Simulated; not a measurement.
# BiAgCs2Br6, r2SCAN: a self-consistent calculation at fixed positions

Program: an electronic-structure code (development build), plane waves with its own PAW datasets. The cell is a known structure type with other elements put in, then strained and with its atoms displaced. It was generated, and needn't be a real material.

## Input

Lengths are in Å, energies in eV and positions fractional. Keys for the starting density, mixing and convergence are left out.

```yaml
crystal:
  lattice:
    - [0.00017, 5.541378, 5.532312]
    - [5.542651, -0.005944, 5.538426]
    - [5.534966, 5.539808, 0.00174]
  atoms:
    - { symbol: Bi, position: [0.985979, 0.01781, 0.997682] }
    - { symbol: Ag, position: [0.49077, 0.500197, 0.506287] }
    - { symbol: Cs, position: [0.745785, 0.756003, 0.755258] }
    - { symbol: Cs, position: [0.233028, 0.251295, 0.233316] }
    - { symbol: Br, position: [0.751917, 0.75582, 0.235988] }
    - { symbol: Br, position: [0.249968, 0.234579, 0.759385] }
    - { symbol: Br, position: [0.270483, 0.746117, 0.736316] }
    - { symbol: Br, position: [0.757092, 0.241727, 0.240315] }
    - { symbol: Br, position: [0.763209, 0.257393, 0.744564] }
    - { symbol: Br, position: [0.245467, 0.751618, 0.261846] }
kpoints:
  mp_grid: { grid: [3, 3, 3], shift: [0.0, 0.5, 0.0] }
magnetization:
  spin_polarized: false
scf:
  occupations: { method: fermi_dirac }
  lower_state_search: "off"
hamiltonian:
  pseudopotentials: { kind: paw }
  xc: r2scan
basis:
  ecutwfc: 500
```

## Result

- Free energy: -48156.4769 eV per cell, -4815.6477 eV per atom (its zero depends on the PAW datasets)
- Energy extrapolated to zero smearing: -48156.4768 eV per cell
- Valence electrons: 94
- k-points at the start of the run: 14
- Spin: not polarised

Electrons near each atom are the smooth valence density's integral over a sphere (radii in Å: Bi 1.40, Ag 1.40, Cs 1.40, Br 1.40). The spheres may overlap, only waves up to 11 Å⁻¹ are summed, and the values aren't ionic charges.

| Atom | Electrons |
|---|---|
| Bi 1 | 12.74 |
| Ag 2 | 17.94 |
| Cs 3 | 6.67 |
| Cs 4 | 6.67 |
| Br 5 | 6.14 |
| Br 6 | 6.17 |
| Br 7 | 6.14 |
| Br 8 | 6.17 |
| Br 9 | 6.16 |
| Br 10 | 6.13 |

Long-wave Fourier components of the smooth valence density, as its integral over the cell times exp(-iG·r), in electrons:

| h k l | d, Å | Re | Im |
|---|---|---|---|
| 0 1 0 | 6.403 | -3.76 | -1.17 |
| 1 1 1 | 6.394 | -5.55 | -0.51 |
| 1 0 0 | 6.394 | -3.86 | 0.04 |
| 0 0 1 | 6.392 | -3.59 | 0.90 |
| 1 0 1 | 5.544 | 27.0 | 0.72 |
| 0 1 1 | 5.539 | 27.0 | -3.26 |
| 1 1 0 | 5.535 | 26.9 | -1.29 |
| 1 -1 0 | 3.921 | 24.9 | 4.39 |
| 0 1 -1 | 3.918 | 25.1 | -1.56 |
| 1 2 1 | 3.918 | 24.9 | -2.42 |
| 1 1 2 | 3.916 | 24.9 | 1.18 |
| 2 1 1 | 3.915 | 24.8 | 3.26 |
| 1 0 -1 | 3.912 | 25.1 | 3.91 |
| 1 -1 1 | 3.345 | -3.48 | 1.64 |

This state isn't known to be the ground state.
